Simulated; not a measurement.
# O6Sr2CuTe, PBE: a self-consistent calculation at fixed positions

Program: an electronic-structure code (development build), plane waves with its own PAW datasets. The cell is a slab in vacuum. It was generated, and needn't be a real material.

## Input

Lengths are in Å, energies in eV and positions fractional. Keys for the starting density, mixing and convergence are left out.

```yaml
crystal:
  lattice:
    - [5.315531, 0.0, 0.0]
    - [-2.767869, 4.97715, 0.0]
    - [0.0, 0.0, 16.990699]
  atoms:
    - { symbol: O, position: [0.23521, 0.258742, 0.018897] }
    - { symbol: O, position: [0.476486, 0.570631, 0.14736] }
    - { symbol: O, position: [0.952486, 0.514609, 0.126865] }
    - { symbol: O, position: [0.017678, 0.811567, 0.260104] }
    - { symbol: O, position: [0.442086, 0.068322, 0.134274] }
    - { symbol: O, position: [0.720857, 0.690986, 0.012764] }
    - { symbol: Sr, position: [0.892742, 0.013096, 0.140621] }
    - { symbol: Sr, position: [0.257988, 0.750619, 0.002481] }
    - { symbol: Cu, position: [0.257173, 0.662109, 0.209332] }
    - { symbol: Te, position: [0.606723, 0.397205, 0.069763] }
kpoints:
  mp_grid: { grid: [4, 4, 1], shift: [0.5, 0.5, 0.0] }
magnetization:
  spin_polarized: false
scf:
  occupations: { method: fermi_dirac }
  lower_state_search: "off"
hamiltonian:
  pseudopotentials: { kind: paw }
  xc: pbe
basis:
  ecutwfc: 420
```

## Result

- Free energy: -24094.7590 eV per cell, -2409.4759 eV per atom (its zero depends on the PAW datasets)
- Energy extrapolated to zero smearing: -24094.6493 eV per cell
- Valence electrons: 91
- k-points at the start of the run: 8
- Spin: not polarised

Electrons near each atom are the smooth valence density's integral over a sphere (radii in Å: O 0.95, Sr 1.40, Cu 1.40, Te 1.40). The spheres may overlap, only waves up to 11 Å⁻¹ are summed, and the values aren't ionic charges.

| Atom | Electrons |
|---|---|
| O 1 | 5.65 |
| O 2 | 5.77 |
| O 3 | 5.73 |
| O 4 | 5.35 |
| O 5 | 5.64 |
| O 6 | 5.82 |
| Sr 7 | 8.09 |
| Sr 8 | 7.99 |
| Cu 9 | 18.73 |
| Te 10 | 15.45 |

Long-wave Fourier components of the smooth valence density, as its integral over the cell times exp(-iG·r), in electrons:

| h k l | d, Å | Re | Im |
|---|---|---|---|
| 0 0 1 | 16.991 | 57.8 | -53.2 |
| 0 0 2 | 8.495 | 3.79 | -47.9 |
| 0 0 3 | 5.664 | -9.77 | -11.3 |
| 0 1 0 | 4.977 | -17.4 | 18.6 |
| 0 1 1 | 4.776 | 3.18 | 12.5 |
| 0 1 -1 | 4.776 | -28.3 | -6.59 |
| 1 -1 0 | 4.732 | -4.30 | -5.91 |
| 1 0 0 | 4.646 | -5.58 | -13.4 |
| 1 -1 1 | 4.558 | 3.59 | 1.70 |
| 1 -1 -1 | 4.558 | 2.76 | -15.6 |
| 1 0 1 | 4.481 | -20.8 | -2.39 |
| 1 0 -1 | 4.481 | 2.04 | -1.84 |
| 0 1 2 | 4.294 | -2.43 | -4.94 |
| 0 1 -2 | 4.294 | -3.54 | -26.3 |

This state isn't known to be the ground state.
